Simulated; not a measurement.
# Ba3Cd2As4, PBE: a self-consistent calculation at fixed positions

Program: an electronic-structure code (development build), plane waves with its own PAW datasets. The cell is strained, with displaced atoms. It was generated, and needn't be a real material.

## Input

Lengths are in Å, energies in eV and positions fractional. Keys for the starting density, mixing and convergence are left out.

```yaml
crystal:
  lattice:
    - [-0.092642, 4.530348, -0.023328]
    - [7.932936, -2.436973, 0.12268]
    - [2.471636, -0.021543, -6.523149]
  atoms:
    - { symbol: Ba, position: [0.140219, 0.295244, 0.426426] }
    - { symbol: Ba, position: [0.861438, 0.723447, 0.582235] }
    - { symbol: Ba, position: [0.905172, 0.950328, 0.025634] }
    - { symbol: Cd, position: [0.312738, 0.681246, 0.979529] }
    - { symbol: Cd, position: [0.698959, 0.3366, 0.076305] }
    - { symbol: As, position: [0.205028, 0.412373, 0.837516] }
    - { symbol: As, position: [0.765923, 0.590367, 0.179181] }
    - { symbol: As, position: [0.501126, 0.003956, 0.706309] }
    - { symbol: As, position: [0.507673, 0.993539, 0.320505] }
kpoints:
  mp_grid: { grid: [4, 3, 3], shift: [0.5, 0.5, 0.0] }
magnetization:
  spin_polarized: false
scf:
  occupations: { method: fermi_dirac }
  lower_state_search: "off"
hamiltonian:
  pseudopotentials: { kind: paw }
  xc: pbe
basis:
  ecutwfc: 420
```

## Result

- Free energy: -53786.8103 eV per cell, -5976.3123 eV per atom (its zero depends on the PAW datasets)
- Energy extrapolated to zero smearing: -53786.7880 eV per cell
- Valence electrons: 130
- k-points at the start of the run: 18
- Spin: not polarised

Electrons near each atom are the smooth valence density's integral over a sphere (radii in Å: Ba 1.40, Cd 1.40, As 1.40). The spheres may overlap, only waves up to 11 Å⁻¹ are summed, and the values aren't ionic charges.

| Atom | Electrons |
|---|---|
| Ba 1 | 7.42 |
| Ba 2 | 7.42 |
| Ba 3 | 7.59 |
| Cd 4 | 19.01 |
| Cd 5 | 19.01 |
| As 6 | 14.12 |
| As 7 | 14.46 |
| As 8 | 14.11 |
| As 9 | 14.10 |

Long-wave Fourier components of the smooth valence density, as its integral over the cell times exp(-iG·r), in electrons:

| h k l | d, Å | Re | Im |
|---|---|---|---|
| 0 1 0 | 7.409 | -9.01 | 4.09 |
| 0 0 1 | 6.557 | 31.7 | -6.75 |
| 0 1 1 | 6.038 | -28.2 | 7.77 |
| 1 -1 0 | 4.383 | -24.7 | 3.38 |
| 1 0 0 | 4.279 | -19.0 | 4.68 |
| 0 1 -1 | 4.244 | -24.0 | -0.15 |
| 0 2 1 | 3.834 | -14.5 | 4.75 |
| 1 -1 -1 | 3.809 | 13.0 | 2.83 |
| 1 0 1 | 3.774 | 24.4 | 2.59 |
| 0 2 0 | 3.705 | 11.2 | 5.89 |
| 1 -1 1 | 3.498 | -27.6 | 2.64 |
| 0 1 2 | 3.468 | -10.7 | 10.2 |
| 1 0 -1 | 3.419 | -25.9 | -1.57 |
| 1 -2 0 | 3.411 | -14.3 | 0.23 |

This state isn't known to be the ground state.
